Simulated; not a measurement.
# Nb4Ni4Ge4, PBE: a self-consistent calculation at fixed positions

Program: an electronic-structure code (development build), plane waves with its own PAW datasets. The cell is strained, with displaced atoms. It was generated, and needn't be a real material.

## Input

Lengths are in Å, energies in eV and positions fractional. Keys for the starting density, mixing and convergence are left out.

```yaml
crystal:
  lattice:
    - [6.465636, -0.016057, -0.075982]
    - [-0.009588, 3.77432, 0.013323]
    - [-0.086891, 0.025514, 7.107911]
  atoms:
    - { symbol: Nb, position: [0.035205, 0.259045, 0.678506] }
    - { symbol: Nb, position: [0.484536, 0.779459, 0.170745] }
    - { symbol: Nb, position: [0.517232, 0.238678, 0.822938] }
    - { symbol: Nb, position: [0.977911, 0.738537, 0.320499] }
    - { symbol: Ni, position: [0.150635, 0.26979, 0.062734] }
    - { symbol: Ni, position: [0.343175, 0.745327, 0.582354] }
    - { symbol: Ni, position: [0.645557, 0.238858, 0.425502] }
    - { symbol: Ni, position: [0.864751, 0.763141, 0.94305] }
    - { symbol: Ge, position: [0.270046, 0.259982, 0.379244] }
    - { symbol: Ge, position: [0.221306, 0.719878, 0.901693] }
    - { symbol: Ge, position: [0.779778, 0.263996, 0.106131] }
    - { symbol: Ge, position: [0.72566, 0.770972, 0.602022] }
kpoints:
  mp_grid: { grid: [3, 5, 3], shift: [0.0, 0.5, 0.0] }
magnetization:
  spin_polarized: false
scf:
  occupations: { method: fermi_dirac }
  lower_state_search: "off"
hamiltonian:
  pseudopotentials: { kind: paw }
  xc: pbe
basis:
  ecutwfc: 420
```

## Result

- Free energy: -58753.1849 eV per cell, -4896.0987 eV per atom (its zero depends on the PAW datasets)
- Energy extrapolated to zero smearing: -58753.0595 eV per cell
- Valence electrons: 180
- k-points at the start of the run: 23
- Spin: not polarised

Electrons near each atom are the smooth valence density's integral over a sphere (radii in Å: Nb 1.40, Ni 1.38, Ge 1.40). The spheres may overlap, only waves up to 11 Å⁻¹ are summed, and the values aren't ionic charges.

| Atom | Electrons |
|---|---|
| Nb 1 | 11.27 |
| Nb 2 | 11.34 |
| Nb 3 | 11.27 |
| Nb 4 | 11.34 |
| Ni 5 | 18.21 |
| Ni 6 | 17.96 |
| Ni 7 | 18.02 |
| Ni 8 | 18.04 |
| Ge 9 | 13.52 |
| Ge 10 | 13.83 |
| Ge 11 | 13.62 |
| Ge 12 | 13.46 |

Long-wave Fourier components of the smooth valence density, as the integral over the cell of the density times exp(-iG·r), in electrons:

| h k l | d, Å | Re | Im |
|---|---|---|---|
| 0 0 1 | 7.106 | 3.29 | -1.33 |
| 1 0 0 | 6.464 | 2.23 | -2.55 |
| 1 0 -1 | 4.840 | 20.1 | -0.92 |
| 1 0 1 | 4.726 | 26.8 | -1.67 |
| 0 1 0 | 3.774 | -1.21 | -0.25 |
| 0 0 2 | 3.553 | 28.0 | -1.88 |
| 0 1 1 | 3.343 | -25.0 | 0.78 |
| 0 1 -1 | 3.324 | 19.8 | -0.20 |
| 1 -1 0 | 3.266 | -3.72 | 4.61 |
| 1 1 0 | 3.252 | -4.54 | 8.12 |
| 2 0 0 | 3.232 | -25.7 | -1.73 |
| 1 0 -2 | 3.146 | 2.56 | 1.67 |
| 1 0 2 | 3.083 | 4.59 | 2.62 |
| 1 -1 -1 | 2.989 | 10.0 | 0.06 |

This state isn't known to be the ground state. Spin polarisation was switched off, and a magnetic state may lie much lower.
